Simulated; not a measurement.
# Ag2Hg2As2Mo6, a composed functional: a self-consistent calculation at fixed positions

Program: an electronic-structure code (development build), plane waves with its own PAW datasets. The cell is a known structure type with other elements put in, then strained and with its atoms displaced. It was generated, and needn't be a real material.

## Input

Lengths are in Å, energies in eV and positions fractional. Keys for the starting density, mixing and convergence are left out.

```yaml
crystal:
  lattice:
    - [-7.34542, 0.083098, 0.072772]
    - [-1.309181, -5.330828, 2.794474]
    - [-1.430464, 5.462763, 2.985128]
  atoms:
    - { symbol: Ag, position: [0.753896, 0.99016, 0.029249] }
    - { symbol: Ag, position: [0.265854, 0.997215, 0.960496] }
    - { symbol: Hg, position: [0.230089, 0.698343, 0.337263] }
    - { symbol: Hg, position: [0.712589, 0.337762, 0.716431] }
    - { symbol: As, position: [0.722735, 0.672481, 0.365687] }
    - { symbol: As, position: [0.212489, 0.371122, 0.668872] }
    - { symbol: Mo, position: [0.60598, 0.411375, 0.429498] }
    - { symbol: Mo, position: [0.085314, 0.44881, 0.401087] }
    - { symbol: Mo, position: [0.012153, 0.181486, 0.75065] }
    - { symbol: Mo, position: [0.516227, 0.750686, 0.212378] }
    - { symbol: Mo, position: [0.562153, 0.028904, 0.773364] }
    - { symbol: Mo, position: [0.068844, 0.765557, 0.020838] }
kpoints:
  mp_grid: { grid: [3, 4, 4], shift: [0.5, 0.0, 0.0] }
magnetization:
  spin_polarized: false
scf:
  occupations: { method: fermi_dirac }
  lower_state_search: "off"
hamiltonian:
  pseudopotentials: { kind: paw }
  xc: { exchange: slater, correlation: none }
basis:
  ecutwfc: 420
```

## Result

- Free energy: -79039.2443 eV per cell, -6586.6037 eV per atom (its zero depends on the PAW datasets)
- Energy extrapolated to zero smearing: -79039.0007 eV per cell
- Valence electrons: 192
- k-points at the start of the run: 26
- Spin: not polarised

Electrons near each atom are the smooth valence density's integral over a sphere (radii in Å: Ag 1.40, Hg 1.40, As 1.40, Mo 1.40). The spheres may overlap, only waves up to 11 Å⁻¹ are summed, and the values aren't ionic charges.

| Atom | Electrons |
|---|---|
| Ag 1 | 18.54 |
| Ag 2 | 18.58 |
| Hg 3 | 19.49 |
| Hg 4 | 19.23 |
| As 5 | 15.45 |
| As 6 | 15.08 |
| Mo 7 | 13.05 |
| Mo 8 | 12.95 |
| Mo 9 | 12.91 |
| Mo 10 | 13.19 |
| Mo 11 | 12.95 |
| Mo 12 | 12.97 |

Long-wave Fourier components of the smooth valence density, as its integral over the cell times exp(-iG·r), in electrons:

| h k l | d, Å | Re | Im |
|---|---|---|---|
| 1 0 0 | 6.606 | -1.66 | 1.08 |
| 0 1 -1 | 5.393 | 0.52 | -4.96 |
| 1 0 1 | 5.165 | -1.31 | 4.68 |
| 0 0 1 | 5.149 | 0.93 | 3.35 |
| 0 1 0 | 5.002 | 0.27 | 5.60 |
| 1 1 0 | 4.998 | 6.79 | -4.06 |
| 1 -1 1 | 4.188 | 2.92 | -10.2 |
| 1 1 -1 | 4.167 | -0.50 | 8.81 |
| 2 0 1 | 3.470 | -1.12 | 17.6 |
| 1 0 -1 | 3.455 | 7.62 | -7.19 |
| 1 -1 0 | 3.415 | -16.2 | 7.23 |
| 2 1 0 | 3.412 | -3.66 | 17.6 |
| 2 0 0 | 3.303 | -37.0 | -45.7 |
| 1 1 1 | 3.196 | 3.64 | 2.65 |

This state isn't known to be the ground state.
